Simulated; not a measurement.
# O2, PBE: a self-consistent calculation at fixed positions

Program: an electronic-structure code (development build), plane waves with its own PAW datasets. The system is an isolated atom, molecule or cluster in a periodic box.

## Input

Lengths are in Å, energies in eV and positions fractional. Keys for the starting density, mixing and convergence are left out.

```yaml
crystal:
  lattice:
    - [10.349086, 0.0, 0.0]
    - [0.0, 12.545817, 0.0]
    - [0.0, 0.0, 11.132407]
  atoms:
    - { symbol: O, position: [0.214766, 0.222601, 0.285303] }
    - { symbol: O, position: [0.215642, 0.113925, 0.30435] }
kpoints:
  mp_grid: { grid: [1, 1, 1], shift: [0.0, 0.0, 0.0] }
magnetization:
  spin_polarized: false
scf:
  occupations: { method: fermi_dirac, width: 0.039 }
  lower_state_search: "off"
hamiltonian:
  pseudopotentials: { kind: paw }
  xc: pbe
basis:
  ecutwfc: 420
```

## Result

- Free energy: -1128.2786 eV per cell, -564.1393 eV per atom (its zero depends on the PAW datasets)
- Energy extrapolated to zero smearing: -1128.2245 eV per cell
- Valence electrons: 12
- k-points at the start of the run: 1
- Spin: not polarised

Electrons near each atom are the smooth valence density's integral over a sphere (radii in Å: O 0.95). The spheres may overlap, only waves up to 11 Å⁻¹ are summed, and the values aren't ionic charges.

| Atom | Electrons |
|---|---|
| O 1 | 5.45 |
| O 2 | 5.45 |

Long-wave Fourier components of the smooth valence density, as its integral over the cell times exp(-iG·r), in electrons:

| h k l | d, Å | Re | Im |
|---|---|---|---|
| 0 1 0 | 12.546 | 5.43 | -9.63 |
| 0 0 1 | 11.132 | -3.24 | -11.2 |
| 1 0 0 | 10.349 | 2.52 | -11.3 |
| 0 1 1 | 8.327 | -10.7 | -2.52 |
| 0 1 -1 | 8.327 | 7.35 | 7.50 |
| 1 1 0 | 7.983 | -7.97 | -7.16 |
| 1 -1 0 | 7.983 | 10.2 | -3.11 |
| 1 0 1 | 7.580 | -11.2 | 0.71 |
| 1 0 -1 | 7.580 | 9.89 | 5.41 |
| 1 1 1 | 6.488 | -4.63 | 9.56 |
| 1 1 -1 | 6.488 | 8.65 | -5.38 |
| 1 -1 1 | 6.488 | -5.54 | -8.52 |
| 1 -1 -1 | 6.488 | 0.14 | 10.6 |
| 0 2 0 | 6.273 | -4.41 | -7.29 |

This state isn't known to be the ground state.
